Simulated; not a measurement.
# NaBiF3, ωPBEh: a self-consistent calculation at fixed positions

Program: an electronic-structure code (development build), plane waves with its own PAW datasets. The cell is a known structure type with other elements put in, then strained and with its atoms displaced. It was generated, and needn't be a real material.

## Input

Lengths are in Å, energies in eV and positions fractional. Keys for the starting density, mixing and convergence are left out.

```yaml
crystal:
  lattice:
    - [4.007368, 0.007573, -0.066847]
    - [0.007573, 3.975765, 0.022557]
    - [-0.066847, 0.022557, 3.934747]
  atoms:
    - { symbol: Na, position: [0.497154, 0.484716, 0.494701] }
    - { symbol: Bi, position: [0.985509, 0.056333, 0.042402] }
    - { symbol: F, position: [0.543241, 0.978601, 0.015304] }
    - { symbol: F, position: [0.977666, 0.521875, 0.971591] }
    - { symbol: F, position: [0.016704, 0.011241, 0.538924] }
kpoints:
  mp_grid: { grid: [3, 3, 3], shift: [0, 0, 0] }
magnetization:
  spin_polarized: false
scf:
  occupations: { method: cold, width: 0.217 }
hamiltonian:
  pseudopotentials: { kind: paw }
  xc: wpbeh
basis:
  ecutwfc: 420
```

## Result

The hybrid ran on the mesh above. Its free energy and density were then corrected to a 5×5×5 mesh, by adding the change that a PBE run showed between the two meshes.

- Free energy: -16293.7340 eV per cell, -3258.7468 eV per atom (its zero depends on the PAW datasets)
- Valence electrons: 45
- k-points at the start of the run: 14
- Spin: not polarised

Electrons near each atom are the smooth valence density's integral over a sphere (radii in Å: Na 1.40, Bi 1.40, F 0.96). The spheres may overlap, only waves up to 11 Å⁻¹ are summed, and the values aren't ionic charges.

| Atom | Electrons |
|---|---|
| Na 1 | 8.38 |
| Bi 2 | 14.03 |
| F 3 | 6.97 |
| F 4 | 6.94 |
| F 5 | 6.95 |

Long-wave Fourier components of the smooth valence density, as its integral over the cell times exp(-iG·r), in electrons:

| h k l | d, Å | Re | Im |
|---|---|---|---|
| 1 0 0 | 4.006 | 8.86 | 2.54 |
| 0 1 0 | 3.975 | 8.10 | -2.94 |
| 0 0 1 | 3.933 | 8.37 | -0.94 |
| 1 0 -1 | 2.855 | 8.34 | 2.43 |
| 1 1 0 | 2.828 | 8.23 | -1.47 |
| 1 -1 0 | 2.816 | 8.49 | 3.02 |
| 0 1 1 | 2.812 | 7.35 | -1.82 |
| 0 1 -1 | 2.780 | 8.65 | 1.73 |
| 1 0 1 | 2.760 | 8.63 | 4.29 |
| 1 -1 -1 | 2.325 | -15.0 | 4.39 |
| 1 1 -1 | 2.313 | -13.9 | 0.20 |
| 1 1 1 | 2.279 | -14.1 | -1.63 |
| 1 -1 1 | 2.256 | -12.7 | 2.59 |
| 2 0 0 | 2.003 | 21.1 | -0.91 |

This state isn't known to be the ground state.
